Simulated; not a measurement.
# Pt4S7Te, PBE: a self-consistent calculation at fixed positions

Program: an electronic-structure code (development build), plane waves with its own PAW datasets. The cell is a crystal's, with a point defect. It was generated, and needn't be a real material.

## Input

Lengths are in Å, energies in eV and positions fractional. Keys for the starting density, mixing and convergence are left out.

```yaml
crystal:
  lattice:
    - [5.3849, 2.992759, -0.034651]
    - [-3.764021, 6.287048, 0.120905]
    - [-0.067623, 0.060227, 5.114441]
  atoms:
    - { symbol: Pt, position: [0.005346, 0.007449, 0.995848] }
    - { symbol: Pt, position: [0.002972, 0.502997, 0.990652] }
    - { symbol: Pt, position: [0.497453, 0.752187, 0.001985] }
    - { symbol: Pt, position: [0.504365, 0.243674, 0.001291] }
    - { symbol: S, position: [0.166829, 0.242447, 0.23117] }
    - { symbol: S, position: [0.165652, 0.754178, 0.230102] }
    - { symbol: S, position: [0.66987, 0.001351, 0.227277] }
    - { symbol: Te, position: [0.673294, 0.500339, 0.236297] }
    - { symbol: S, position: [0.336117, 0.496163, 0.762799] }
    - { symbol: S, position: [0.334186, 0.999755, 0.780578] }
    - { symbol: S, position: [0.833254, 0.251073, 0.772737] }
    - { symbol: S, position: [0.827648, 0.750448, 0.770259] }
kpoints:
  mp_grid: { grid: [3, 3, 4], shift: [0.5, 0.0, 0.5] }
magnetization:
  spin_polarized: false
scf:
  occupations: { method: fermi_dirac }
  lower_state_search: "off"
hamiltonian:
  pseudopotentials: { kind: paw }
  xc: pbe
basis:
  ecutwfc: 420
```

## Result

- Free energy: -63389.1910 eV per cell, -5282.4326 eV per atom (its zero depends on the PAW datasets)
- Energy extrapolated to zero smearing: -63389.1780 eV per cell
- Valence electrons: 130
- k-points at the start of the run: 18
- Spin: not polarised

Electrons near each atom are the smooth valence density's integral over a sphere (radii in Å: Pt 1.40, S 1.32, Te 1.40). The spheres may overlap, only waves up to 11 Å⁻¹ are summed, and the values aren't ionic charges.

| Atom | Electrons |
|---|---|
| Pt 1 | 17.31 |
| Pt 2 | 17.37 |
| Pt 3 | 17.39 |
| Pt 4 | 17.41 |
| S 5 | 5.41 |
| S 6 | 5.40 |
| S 7 | 5.44 |
| Te 8 | 14.51 |
| S 9 | 5.40 |
| S 10 | 5.55 |
| S 11 | 5.47 |
| S 12 | 5.41 |

Long-wave Fourier components of the smooth valence density, as its integral over the cell times exp(-iG·r), in electrons:

| h k l | d, Å | Re | Im |
|---|---|---|---|
| 0 1 0 | 7.321 | -7.92 | -0.56 |
| 1 0 0 | 6.157 | -4.10 | 7.46 |
| 0 0 1 | 5.112 | 64.4 | -7.48 |
| 1 -1 0 | 4.788 | 2.70 | -7.46 |
| 1 1 0 | 4.640 | 3.57 | -8.31 |
| 0 1 1 | 4.258 | 0.80 | 6.73 |
| 0 1 -1 | 4.128 | 0.52 | -7.49 |
| 1 0 -1 | 3.953 | -7.25 | -4.48 |
| 1 0 1 | 3.913 | 6.56 | 4.61 |
| 0 2 0 | 3.660 | 7.55 | -2.33 |
| 1 -1 -1 | 3.548 | 5.61 | 3.13 |
| 1 1 1 | 3.458 | -6.71 | -5.17 |
| 1 -1 1 | 3.444 | -7.86 | -4.18 |
| 1 1 -1 | 3.413 | 6.57 | 2.59 |

This state isn't known to be the ground state.
